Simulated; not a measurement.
# Pr2Tl2Se8, PBE: a self-consistent calculation at fixed positions

Program: an electronic-structure code (development build), plane waves with its own PAW datasets. The cell is a known structure type with other elements put in, then strained and with its atoms displaced. It was generated, and needn't be a real material.

## Input

Lengths are in Å, energies in eV and positions fractional. Keys for the starting density, mixing and convergence are left out.

```yaml
crystal:
  lattice:
    - [6.380321, 0.109504, -0.085967]
    - [0.109504, 6.311642, 0.020857]
    - [-0.11245, 0.027282, 8.236496]
  atoms:
    - { symbol: Pr, position: [0.244161, 0.240303, 0.506155] }
    - { symbol: Pr, position: [0.761918, 0.74336, 0.506616] }
    - { symbol: Tl, position: [0.240937, 0.255944, 0.986488] }
    - { symbol: Tl, position: [0.757415, 0.758887, 0.01202] }
    - { symbol: Se, position: [0.62778, 0.084129, 0.303874] }
    - { symbol: Se, position: [0.399176, 0.609691, 0.290736] }
    - { symbol: Se, position: [0.893188, 0.378326, 0.293044] }
    - { symbol: Se, position: [0.136709, 0.92031, 0.283146] }
    - { symbol: Se, position: [0.632194, 0.340079, 0.700895] }
    - { symbol: Se, position: [0.435737, 0.915258, 0.715511] }
    - { symbol: Se, position: [0.917437, 0.121505, 0.692654] }
    - { symbol: Se, position: [0.11848, 0.637827, 0.720574] }
kpoints:
  mp_grid: { grid: [3, 3, 3], shift: [0.0, 0.0, 0.0] }
magnetization:
  spin_polarized: false
scf:
  occupations: { method: fermi_dirac }
  lower_state_search: "off"
hamiltonian:
  pseudopotentials: { kind: paw }
  xc: pbe
basis:
  ecutwfc: 420
```

## Result

- Free energy: -80518.8176 eV per cell, -6709.9015 eV per atom (its zero depends on the PAW datasets)
- Energy extrapolated to zero smearing: -80518.3759 eV per cell
- Valence electrons: 180
- k-points at the start of the run: 14
- Spin: not polarised

Electrons near each atom are the smooth valence density's integral over a sphere (radii in Å: Pr 1.40, Tl 1.40, Se 1.40). The spheres may overlap, only waves up to 11 Å⁻¹ are summed, and the values aren't ionic charges.

| Atom | Electrons |
|---|---|
| Pr 1 | 10.46 |
| Pr 2 | 10.41 |
| Tl 3 | 11.14 |
| Tl 4 | 11.14 |
| Se 5 | 14.95 |
| Se 6 | 14.90 |
| Se 7 | 14.95 |
| Se 8 | 14.93 |
| Se 9 | 15.09 |
| Se 10 | 14.93 |
| Se 11 | 15.18 |
| Se 12 | 14.90 |

Long-wave Fourier components of the smooth valence density, as its integral over the cell times exp(-iG·r), in electrons:

| h k l | d, Å | Re | Im |
|---|---|---|---|
| 0 0 1 | 8.234 | -31.2 | 0.95 |
| 1 0 0 | 6.376 | 1.52 | 2.19 |
| 0 1 0 | 6.309 | 9.76 | -4.97 |
| 1 0 -1 | 5.109 | 1.19 | -4.52 |
| 0 1 1 | 5.026 | 0.28 | 6.52 |
| 0 1 -1 | 4.990 | -6.84 | 2.88 |
| 1 0 1 | 4.976 | 0.21 | -3.32 |
| 1 1 0 | 4.564 | 3.08 | -3.74 |
| 1 -1 0 | 4.409 | -10.1 | 4.46 |
| 0 0 2 | 4.117 | -53.7 | -0.92 |
| 1 1 -1 | 4.016 | -5.72 | 5.43 |
| 1 1 1 | 3.968 | -20.0 | -1.63 |
| 1 -1 -1 | 3.926 | 8.58 | 4.97 |
| 1 -1 1 | 3.848 | 17.1 | -6.33 |

This state isn't known to be the ground state.
